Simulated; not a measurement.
# F6I2Pb4, RPBE: a self-consistent calculation at fixed positions

Program: an electronic-structure code (development build), plane waves with its own PAW datasets. The cell is a known structure type with other elements put in, then strained and with its atoms displaced. It was generated, and needn't be a real material.

## Input

Lengths are in Å, energies in eV and positions fractional. Keys for the starting density, mixing and convergence are left out.

```yaml
crystal:
  lattice:
    - [-0.024339, 4.435938, -0.041923]
    - [6.866795, -2.25556, -0.063775]
    - [0.117233, 0.089581, -9.308927]
  atoms:
    - { symbol: F, position: [0.243198, 0.416998, 0.467146] }
    - { symbol: F, position: [0.781868, 0.562689, 0.948001] }
    - { symbol: F, position: [0.225847, 0.443607, 0.037115] }
    - { symbol: F, position: [0.802071, 0.556842, 0.549934] }
    - { symbol: I, position: [0.037759, 0.041948, 0.748184] }
    - { symbol: I, position: [0.007703, 0.968258, 0.261372] }
    - { symbol: F, position: [0.271035, 0.584392, 0.770757] }
    - { symbol: F, position: [0.73946, 0.402091, 0.228269] }
    - { symbol: Pb, position: [0.38123, 0.722745, 0.544914] }
    - { symbol: Pb, position: [0.645474, 0.286391, 0.041345] }
    - { symbol: Pb, position: [0.344942, 0.725041, 0.930814] }
    - { symbol: Pb, position: [0.634324, 0.266031, 0.43858] }
kpoints:
  mp_grid: { grid: [4, 3, 2], shift: [0.5, 0.5, 0.5] }
magnetization:
  spin_polarized: false
scf:
  occupations: { method: fermi_dirac }
  lower_state_search: "off"
hamiltonian:
  pseudopotentials: { kind: paw }
  xc: rpbe
basis:
  ecutwfc: 420
```

## Result

- Free energy: -67596.0105 eV per cell, -5633.0009 eV per atom (its zero depends on the PAW datasets)
- Energy extrapolated to zero smearing: -67596.0105 eV per cell
- Valence electrons: 132
- k-points at the start of the run: 12
- Spin: not polarised

Electrons near each atom are the smooth valence density's integral over a sphere (radii in Å: F 0.96, I 1.40, Pb 1.40). The spheres may overlap, only waves up to 11 Å⁻¹ are summed, and the values aren't ionic charges.

| Atom | Electrons |
|---|---|
| F 1 | 6.72 |
| F 2 | 6.76 |
| F 3 | 6.74 |
| F 4 | 6.70 |
| I 5 | 15.12 |
| I 6 | 15.12 |
| F 7 | 6.89 |
| F 8 | 6.82 |
| Pb 9 | 11.81 |
| Pb 10 | 12.18 |
| Pb 11 | 12.45 |
| Pb 12 | 11.89 |

Long-wave Fourier components of the smooth valence density, as its integral over the cell times exp(-iG·r), in electrons:

| h k l | d, Å | Re | Im |
|---|---|---|---|
| 0 0 1 | 9.306 | 0.33 | 2.23 |
| 0 1 0 | 6.853 | -14.0 | -2.15 |
| 0 1 1 | 5.585 | -21.8 | -1.71 |
| 0 1 -1 | 5.453 | 13.6 | 2.15 |
| 0 0 2 | 4.653 | 14.4 | 5.76 |
| 1 -1 0 | 4.234 | -0.07 | -2.99 |
| 1 0 0 | 4.206 | 3.46 | -3.64 |
| 0 1 2 | 3.895 | -39.7 | 1.32 |
| 1 0 1 | 3.870 | 17.8 | -0.20 |
| 1 -1 1 | 3.869 | -20.4 | -0.99 |
| 1 -1 -1 | 3.838 | 13.1 | -1.79 |
| 0 1 -2 | 3.805 | -34.9 | -2.69 |
| 1 0 -1 | 3.796 | -16.4 | 0.36 |
| 0 2 0 | 3.426 | 9.20 | 0.02 |

This state isn't known to be the ground state.
